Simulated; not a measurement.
# O6Tl6F2C2, a composed functional: a self-consistent calculation at fixed positions

Program: an electronic-structure code (development build), plane waves with its own PAW datasets. The cell is disordered. It was generated, and needn't be a real material.

## Input

Lengths are in Å, energies in eV and positions fractional. Keys for the starting density, mixing and convergence are left out.

```yaml
crystal:
  lattice:
    - [6.860786, 1.27261, 0.313725]
    - [-1.230042, 6.856057, -0.166632]
    - [-0.635728, 1.243741, 6.844198]
  atoms:
    - { symbol: O, position: [0.344498, 0.360923, 0.428948] }
    - { symbol: O, position: [0.933668, 0.663897, 0.290757] }
    - { symbol: O, position: [0.59704, 0.851826, 0.224464] }
    - { symbol: O, position: [0.526912, 0.982794, 0.478604] }
    - { symbol: O, position: [0.451067, 0.377021, 0.867667] }
    - { symbol: O, position: [0.405991, 0.065791, 0.864669] }
    - { symbol: Tl, position: [0.241011, 0.769767, 0.691832] }
    - { symbol: Tl, position: [0.656064, 0.581003, 0.563092] }
    - { symbol: Tl, position: [0.668472, 0.293509, 0.211925] }
    - { symbol: Tl, position: [0.824062, 0.825661, 0.910364] }
    - { symbol: F, position: [0.455604, 0.638312, 0.076112] }
    - { symbol: F, position: [0.872925, 0.005347, 0.530796] }
    - { symbol: C, position: [0.663756, 0.168903, 0.67983] }
    - { symbol: C, position: [0.028779, 0.344934, 0.517218] }
    - { symbol: Tl, position: [0.120504, 0.426705, 0.072732] }
    - { symbol: Tl, position: [0.209128, 0.947337, 0.209586] }
kpoints:
  mp_grid: { grid: [3, 3, 3], shift: [0.5, 0.0, 0.0] }
magnetization:
  spin_polarized: false
scf:
  occupations: { method: fermi_dirac }
  lower_state_search: "off"
hamiltonian:
  pseudopotentials: { kind: paw }
  xc: { exchange: rpbe, correlation: pbe }
basis:
  ecutwfc: 420
```

## Result

- Free energy: -74264.0413 eV per cell, -4641.5026 eV per atom (its zero depends on the PAW datasets)
- Energy extrapolated to zero smearing: -74263.8522 eV per cell
- Valence electrons: 136
- k-points at the start of the run: 14
- Spin: not polarised

Electrons near each atom are the smooth valence density's integral over a sphere (radii in Å: O 0.95, Tl 1.40, F 0.96, C 1.06). The spheres may overlap, only waves up to 11 Å⁻¹ are summed, and the values aren't ionic charges.

| Atom | Electrons |
|---|---|
| O 1 | 5.26 |
| O 2 | 5.31 |
| O 3 | 5.23 |
| O 4 | 5.25 |
| O 5 | 5.25 |
| O 6 | 5.23 |
| Tl 7 | 11.11 |
| Tl 8 | 11.08 |
| Tl 9 | 11.09 |
| Tl 10 | 11.11 |
| F 11 | 6.56 |
| F 12 | 6.57 |
| C 13 | 2.84 |
| C 14 | 2.82 |
| Tl 15 | 11.12 |
| Tl 16 | 11.09 |

Long-wave Fourier components of the smooth valence density, as its integral over the cell times exp(-iG·r), in electrons:

| h k l | d, Å | Re | Im |
|---|---|---|---|
| 1 0 0 | 6.984 | -13.7 | 1.60 |
| 0 0 1 | 6.886 | 1.21 | -10.2 |
| 0 1 0 | 6.869 | -0.05 | 12.8 |
| 0 1 1 | 5.331 | -11.9 | 4.25 |
| 1 0 -1 | 4.938 | 1.48 | -6.58 |
| 1 1 0 | 4.915 | 0.52 | 6.73 |
| 1 -1 0 | 4.880 | 1.89 | -5.32 |
| 1 0 1 | 4.869 | 2.12 | -12.9 |
| 0 1 -1 | 4.500 | 2.27 | -2.03 |
| 1 -1 -1 | 4.248 | 2.11 | -3.35 |
| 1 1 1 | 4.227 | -13.9 | 10.1 |
| 1 1 -1 | 3.807 | 1.33 | 1.24 |
| 1 -1 1 | 3.759 | -0.05 | 7.00 |
| 2 0 0 | 3.492 | -6.98 | -5.21 |

This state isn't known to be the ground state.
